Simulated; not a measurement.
# Se4Ce2Rb2, PBE: a self-consistent calculation at fixed positions

Program: an electronic-structure code (development build), plane waves with its own PAW datasets. The cell matches entry 4318770 of the Crystallography Open Database, at 0.995 times its volume per atom.

## Input

Lengths are in Å, energies in eV and positions fractional. Keys for the starting density, mixing and convergence are left out.

```yaml
crystal:
  lattice:
    - [2.19015871, 1.26448431, 7.87278014]
    - [-4.38031741, 2.52896861, 15.74556027]
    - [0.0, -2.5289786, 7.87278014]
  atoms:
    - { symbol: Se, position: [0.2345, 0.11725, 0.2345] }
    - { symbol: Se, position: [0.2345, 0.61725, 0.2345] }
    - { symbol: Se, position: [0.7655, 0.38275, 0.7655] }
    - { symbol: Se, position: [0.7655, 0.88275, 0.7655] }
    - { symbol: Ce, position: [0.5, 0.25, 0.5] }
    - { symbol: Ce, position: [0.5, 0.75, 0.5] }
    - { symbol: Rb, position: [0.0, 0.0, 0.0] }
    - { symbol: Rb, position: [0.0, 0.5, 0.0] }
kpoints:
  mp_grid: { grid: [5, 3, 5], shift: [0.0, 0.0, 0.0] }
magnetization:
  spin_polarized: true
scf:
  occupations: { method: fermi_dirac }
hamiltonian:
  pseudopotentials: { kind: paw }
  xc: pbe
basis:
  ecutwfc: 420
```

## Result

- Free energy: -41575.8303 eV per cell, -5196.9788 eV per atom (its zero depends on the PAW datasets)
- Energy extrapolated to zero smearing: -41575.6551 eV per cell
- Valence electrons: 106
- k-points at the start of the run: 24
- Spin: collinear
- Total spin moment of the cell: about 2.0 μB

Electrons near each atom are the smooth valence density's integral over a sphere (radii in Å: Se 1.40, Ce 1.40, Rb 1.40). The spheres may overlap, only waves up to 11 Å⁻¹ are summed, and the values aren't ionic charges. The spin moments are the program's own, from other spheres that don't overlap.

| Atom | Electrons | Spin moment, μB |
|---|---|---|
| Se 1 | 15.07 | -0.02 |
| Se 2 | 15.07 | -0.02 |
| Se 3 | 15.07 | -0.02 |
| Se 4 | 15.07 | -0.02 |
| Ce 5 | 9.26 | 0.97 |
| Ce 6 | 9.26 | 0.97 |
| Rb 7 | 7.47 | 0.00 |
| Rb 8 | 7.47 | 0.00 |

Long-wave Fourier components of the smooth valence density, as its integral over the cell times exp(-iG·r), in electrons:

| h k l | d, Å | Re | Im |
|---|---|---|---|
| 1 2 1 | 7.873 | -22.2 | 0.00 |
| 2 4 2 | 3.936 | -18.3 | 0.00 |
| 0 2 0 | 3.745 | 3.07 | 0.00 |
| 1 0 0 | 3.745 | 3.07 | 0.00 |
| 0 0 1 | 3.745 | 3.07 | 0.00 |
| 1 0 1 | 3.612 | -25.7 | 0.00 |
| 0 2 1 | 3.612 | -25.7 | 0.00 |
| 1 2 0 | 3.612 | -25.7 | 0.00 |
| 1 4 1 | 3.192 | 61.3 | 0.00 |
| 2 2 1 | 3.192 | 61.3 | 0.00 |
| 1 2 2 | 3.192 | 61.3 | 0.00 |
| 2 2 2 | 2.958 | 19.4 | 0.00 |
| 1 4 2 | 2.958 | 19.4 | 0.00 |
| 2 4 1 | 2.958 | 19.4 | 0.00 |

This state isn't known to be the ground state. An open f shell has many self-consistent states, and a run often ends in a higher one.
